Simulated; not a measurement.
# Au2CeIn, r2SCAN +U with spin-orbit coupling: a self-consistent calculation at fixed positions

Program: an electronic-structure code (development build), plane waves with its own PAW datasets. The cell is a known structure type with other elements put in, at an estimated volume. It was generated, and needn't be a real material.

## Input

Lengths are in Å, energies in eV and positions fractional. Keys for the starting density, mixing and convergence are left out.

```yaml
crystal:
  lattice:
    - [0.0, 3.558025, 3.558025]
    - [3.558025, 0.0, 3.558025]
    - [3.558025, 3.558025, 0.0]
  atoms:
    - { symbol: Au, position: [0.25, 0.25, 0.25] }
    - { symbol: Au, position: [0.75, 0.75, 0.75] }
    - { symbol: Ce, position: [0.5, 0.5, 0.5] }
    - { symbol: In, position: [0.0, 0.0, 0.0] }
kpoints:
  mp_grid: { grid: [5, 5, 5], shift: [0.0, 0.0, 0.0] }
magnetization:
  noncollinear: true
  spin_orbit: true
scf:
  occupations: { method: gaussian, width: 0.017 }
hamiltonian:
  pseudopotentials: { kind: paw_fr }
  xc: r2scan
  hubbard:
    projectors: all-electron-ortho-atomic
    sites: [{ species: Ce, l: f, u: 8.6, j: 0.52 }]
basis:
  ecutwfc: 500
```

## Result

- Free energy: -38454.3840 eV per cell, -9613.5960 eV per atom (its zero depends on the PAW datasets)
- Energy extrapolated to zero smearing: -38454.3835 eV per cell
- Valence electrons: 63
- k-points at the start of the run: 63 (the crystal's symmetry wasn't imposed)
- Spin: spinor wavefunctions, with every site's spin moment under 0.01 μB

Electrons near each atom are the smooth valence density's integral over a sphere (radii in Å: Au 1.40, Ce 1.40, In 1.40). The spheres may overlap, only waves up to 11 Å⁻¹ are summed, and the values aren't ionic charges.

| Atom | Electrons |
|---|---|
| Au 1 | 17.90 |
| Au 2 | 17.90 |
| Ce 3 | 9.21 |
| In 4 | 11.42 |

Eigenvalues of the Hubbard occupation matrices (spin and orbital together):

- Ce 3 4f: 0.01 0.01 0.01 0.01 0.01 0.01 0.01 0.01 0.01 0.01 0.01 0.01 0.34 0.34

Long-wave Fourier components of the smooth valence density, as its integral over the cell times exp(-iG·r), in electrons:

| h k l | d, Å | Re | Im |
|---|---|---|---|
| 0 0 1 | 4.109 | 2.66 | 0.00 |
| 0 1 0 | 4.109 | 2.66 | 0.00 |
| 1 0 0 | 4.109 | 2.66 | 0.00 |
| 1 1 1 | 4.109 | 2.66 | 0.00 |
| 0 1 1 | 3.558 | -12.4 | 0.00 |
| 1 0 1 | 3.558 | -12.4 | 0.00 |
| 1 1 0 | 3.558 | -12.4 | 0.00 |
| 0 1 -1 | 2.516 | 28.9 | 0.00 |
| 1 0 -1 | 2.516 | 28.9 | 0.00 |
| 1 1 2 | 2.516 | 28.9 | 0.00 |
| 1 2 1 | 2.516 | 28.9 | 0.00 |
| 1 -1 0 | 2.516 | 28.9 | 0.00 |
| 2 1 1 | 2.516 | 28.9 | 0.00 |
| 1 2 2 | 2.146 | 3.33 | 0.00 |

A later search on this cell and these settings reached a state 581 meV per atom lower, so the state above isn't the ground state. An open f shell has many self-consistent states, and a run often ends in a higher one.
